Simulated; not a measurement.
# H12O8Li4, a composed functional: a self-consistent calculation at fixed positions

Program: an electronic-structure code (development build), plane waves with its own PAW datasets. The cell is a slab in vacuum. It was generated, and needn't be a real material.

## Input

Lengths are in Å, energies in eV and positions fractional. Keys for the starting density, mixing and convergence are left out.

```yaml
crystal:
  lattice:
    - [5.426619, 0.0, 0.0]
    - [0.532867, -3.005856, 0.0]
    - [0.0, 0.0, 26.85365506]
  atoms:
    - { symbol: H, position: [0.072394, 0.431575, 0.47067209] }
    - { symbol: H, position: [0.881618, 0.947713, 0.67720183] }
    - { symbol: H, position: [0.888966, 0.343917, 0.42912857] }
    - { symbol: H, position: [0.715348, 0.843757, 0.63693012] }
    - { symbol: H, position: [0.6103, 0.459674, 0.47691592] }
    - { symbol: H, position: [0.431598, 0.975773, 0.68346953] }
    - { symbol: H, position: [0.98236, 0.044249, 0.31653047] }
    - { symbol: H, position: [0.771413, 0.525524, 0.52083514] }
    - { symbol: O, position: [0.079655, 0.345173, 0.43220069] }
    - { symbol: O, position: [0.899243, 0.789881, 0.63701244] }
    - { symbol: O, position: [0.778011, 0.058553, 0.31728286] }
    - { symbol: O, position: [0.589645, 0.530879, 0.51728641] }
    - { symbol: Li, position: [0.232975, 0.779911, 0.40538225] }
    - { symbol: Li, position: [0.066277, 0.259456, 0.60936094] }
    - { symbol: Li, position: [0.612579, 0.641934, 0.34356952] }
    - { symbol: Li, position: [0.43677, 0.10909, 0.54760913] }
    - { symbol: H, position: [0.20972, 0.461555, 0.32255616] }
    - { symbol: H, position: [0.033891, 0.937607, 0.52654062] }
    - { symbol: H, position: [0.633752, 0.957663, 0.43078234] }
    - { symbol: H, position: [0.445145, 0.455523, 0.6318725] }
    - { symbol: O, position: [0.273735, 0.65446, 0.3314564] }
    - { symbol: O, position: [0.06729, 0.193634, 0.53672338] }
    - { symbol: O, position: [0.598224, 0.714809, 0.42106468] }
    - { symbol: O, position: [0.418887, 0.178829, 0.62430992] }
kpoints:
  mp_grid: { grid: [4, 6, 1], shift: [0.5, 0.5, 0.0] }
magnetization:
  spin_polarized: false
scf:
  occupations: { method: fermi_dirac, width: 0.0316 }
  lower_state_search: "off"
hamiltonian:
  pseudopotentials: { kind: paw }
  xc: { exchange: { b88: 0.27, rpbe: 0.73 }, correlation: vwn5 }
efield:
  axis: 3
  dipole_correction: true
  amplitude: -0.16
basis:
  ecutwfc: 420
```

## Result

- Free energy: -5647.1696 eV per cell, -235.2987 eV per atom (its zero depends on the PAW datasets)
- Energy extrapolated to zero smearing: -5647.1506 eV per cell
- Valence electrons: 72
- k-points at the start of the run: 12
- Spin: not polarised

Electrons near each atom are the smooth valence density's integral over a sphere (radii in Å: H 0.66, O 0.95, Li 1.40). The spheres may overlap, only waves up to 11 Å⁻¹ are summed, and the values aren't ionic charges.

| Atom | Electrons |
|---|---|
| H 1 | 0.85 |
| H 2 | 0.66 |
| H 3 | 0.90 |
| H 4 | 1.03 |
| H 5 | 0.78 |
| H 6 | 0.49 |
| H 7 | 0.78 |
| H 8 | 1.02 |
| O 9 | 5.95 |
| O 10 | 5.88 |
| O 11 | 5.59 |
| O 12 | 5.98 |
| Li 13 | 3.78 |
| Li 14 | 3.81 |
| Li 15 | 3.83 |
| Li 16 | 3.63 |
| H 17 | 1.74 |
| H 18 | 1.35 |
| H 19 | 1.49 |
| H 20 | 1.25 |
| O 21 | 5.99 |
| O 22 | 5.97 |
| O 23 | 6.00 |
| O 24 | 5.88 |

Long-wave Fourier components of the smooth valence density, as its integral over the cell times exp(-iG·r), in electrons:

| h k l | d, Å | Re | Im |
|---|---|---|---|
| 0 0 1 | 26.854 | -53.9 | -6.02 |
| 0 0 2 | 13.427 | 15.4 | 3.75 |
| 0 0 3 | 8.951 | 12.4 | 4.01 |
| 0 0 4 | 6.713 | -13.8 | -6.58 |
| 0 0 5 | 5.371 | -0.33 | -0.51 |
| 1 0 0 | 5.343 | -0.43 | 0.68 |
| 1 0 1 | 5.241 | 0.85 | 1.25 |
| 1 0 -1 | 5.241 | -0.09 | -0.93 |
| 1 0 2 | 4.965 | -0.40 | -3.01 |
| 1 0 -2 | 4.965 | 0.07 | 0.57 |
| 1 0 3 | 4.588 | -0.02 | 1.43 |
| 1 0 -3 | 4.588 | -0.38 | -1.16 |
| 0 0 6 | 4.476 | 9.00 | 8.62 |
| 1 0 4 | 4.181 | -1.16 | 3.52 |

This state isn't known to be the ground state.
